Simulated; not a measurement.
# In2, r2SCAN: a self-consistent calculation at fixed positions

Program: an electronic-structure code (development build), plane waves with its own PAW datasets. The cell is a known structure type with other elements put in, at an estimated volume. It was generated, and needn't be a real material.

## Input

Lengths are in Å, energies in eV and positions fractional. Keys for the starting density, mixing and convergence are left out.

```yaml
crystal:
  lattice:
    - [2.086658, 3.614194, 0.0]
    - [-2.086658, 3.614194, 0.0]
    - [0.0, 0.0, 10.890016]
  atoms:
    - { symbol: In, position: [0.33333, 0.33334, 0.25] }
    - { symbol: In, position: [0.66666, 0.66667, 0.75] }
kpoints:
  mp_grid: { grid: [5, 5, 2], shift: [0.0, 0.0, 0.0] }
magnetization:
  spin_polarized: false
scf:
  occupations: { method: fermi_dirac }
  lower_state_search: "off"
hamiltonian:
  pseudopotentials: { kind: paw }
  xc: r2scan
basis:
  ecutwfc: 500
```

## Result

- Free energy: -11221.2622 eV per cell, -5610.6311 eV per atom (its zero depends on the PAW datasets)
- Energy extrapolated to zero smearing: -11221.2240 eV per cell
- Valence electrons: 26
- k-points at the start of the run: 10
- Spin: not polarised

Electrons near each atom are the smooth valence density's integral over a sphere (radii in Å: In 1.40). The spheres may overlap, only waves up to 11 Å⁻¹ are summed, and the values aren't ionic charges.

| Atom | Electrons |
|---|---|
| In 1 | 11.19 |
| In 2 | 11.19 |

Long-wave Fourier components of the smooth valence density, as its integral over the cell times exp(-iG·r), in electrons:

| h k l | d, Å | Re | Im |
|---|---|---|---|
| 0 0 2 | 5.445 | -21.5 | 0.00 |
| 1 0 0 | 3.614 | -8.55 | 0.00 |
| 0 1 0 | 3.614 | -8.55 | 0.00 |
| 1 1 0 | 3.614 | -8.55 | 0.00 |
| 1 0 1 | 3.430 | -14.3 | 0.00 |
| 1 0 -1 | 3.430 | 14.3 | 0.00 |
| 0 1 1 | 3.430 | -14.3 | 0.00 |
| 0 1 -1 | 3.430 | 14.3 | 0.00 |
| 1 1 1 | 3.430 | 14.3 | 0.00 |
| 1 1 -1 | 3.430 | -14.3 | 0.00 |
| 0 1 2 | 3.011 | 7.55 | 0.00 |
| 0 1 -2 | 3.011 | 7.55 | 0.00 |
| 1 0 2 | 3.011 | 7.55 | 0.00 |
| 1 0 -2 | 3.011 | 7.55 | 0.00 |

This state isn't known to be the ground state.
